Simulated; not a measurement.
# Hg2Cl8PdRb2, PBE: a self-consistent calculation at fixed positions

Program: an electronic-structure code (development build), plane waves with its own PAW datasets. The cell is strained, with displaced atoms. It was generated, and needn't be a real material.

## Input

Lengths are in Å, energies in eV and positions fractional. Keys for the starting density, mixing and convergence are left out.

```yaml
crystal:
  lattice:
    - [5.721573, 3.304193, 0.126428]
    - [5.877428, -3.56586, 0.111141]
    - [3.209427, -0.097452, -9.183005]
  atoms:
    - { symbol: Hg, position: [0.13649, 0.16358, 0.608282] }
    - { symbol: Hg, position: [0.87225, 0.881087, 0.365615] }
    - { symbol: Cl, position: [0.976633, 0.925833, 0.686565] }
    - { symbol: Cl, position: [0.149435, 0.050282, 0.262285] }
    - { symbol: Cl, position: [0.938379, 0.36635, 0.869744] }
    - { symbol: Cl, position: [0.674176, 0.052022, 0.127432] }
    - { symbol: Cl, position: [0.060984, 0.606951, 0.145677] }
    - { symbol: Cl, position: [0.376719, 0.861903, 0.864896] }
    - { symbol: Pd, position: [0.982116, 0.986747, 0.980611] }
    - { symbol: Rb, position: [0.358336, 0.392009, 0.832055] }
    - { symbol: Rb, position: [0.634956, 0.617525, 0.155531] }
    - { symbol: Cl, position: [0.349354, 0.339714, 0.52975] }
    - { symbol: Cl, position: [0.646851, 0.611884, 0.531225] }
kpoints:
  mp_grid: { grid: [3, 3, 2], shift: [0.0, 0.0, 0.5] }
magnetization:
  spin_polarized: false
scf:
  occupations: { method: fermi_dirac }
  lower_state_search: "off"
hamiltonian:
  pseudopotentials: { kind: paw }
  xc: pbe
basis:
  ecutwfc: 420
```

## Result

- Free energy: -49780.9991 eV per cell, -3829.3076 eV per atom (its zero depends on the PAW datasets)
- Energy extrapolated to zero smearing: -49780.9970 eV per cell
- Valence electrons: 132
- k-points at the start of the run: 9
- Spin: not polarised

Electrons near each atom are the smooth valence density's integral over a sphere (radii in Å: Hg 1.40, Cl 1.28, Pd 1.40, Rb 1.40). The spheres may overlap, only waves up to 11 Å⁻¹ are summed, and the values aren't ionic charges.

| Atom | Electrons |
|---|---|
| Hg 1 | 18.82 |
| Hg 2 | 18.36 |
| Cl 3 | 6.30 |
| Cl 4 | 6.15 |
| Cl 5 | 6.23 |
| Cl 6 | 6.44 |
| Cl 7 | 6.20 |
| Cl 8 | 6.23 |
| Pd 9 | 17.42 |
| Rb 10 | 7.49 |
| Rb 11 | 7.50 |
| Cl 12 | 6.38 |
| Cl 13 | 6.10 |

Long-wave Fourier components of the smooth valence density, as its integral over the cell times exp(-iG·r), in electrons:

| h k l | d, Å | Re | Im |
|---|---|---|---|
| 0 0 1 | 9.247 | -0.28 | 2.02 |
| 0 1 0 | 5.937 | 30.8 | 0.20 |
| 1 0 0 | 5.722 | 36.1 | -1.93 |
| 1 1 1 | 5.551 | 35.0 | 5.10 |
| 1 1 0 | 5.510 | 9.05 | 0.55 |
| 0 1 1 | 5.440 | 23.0 | 1.63 |
| 1 0 1 | 5.246 | 24.2 | 3.88 |
| 0 1 -1 | 4.646 | -20.4 | 10.5 |
| 0 0 2 | 4.623 | 8.62 | -3.43 |
| 1 0 -1 | 4.558 | -21.2 | 5.57 |
| 1 1 2 | 4.250 | -12.6 | 7.34 |
| 1 1 -1 | 4.196 | -2.60 | 0.88 |
| 0 1 2 | 3.997 | -8.78 | 1.50 |
| 1 0 2 | 3.907 | -4.27 | 4.90 |

This state isn't known to be the ground state.
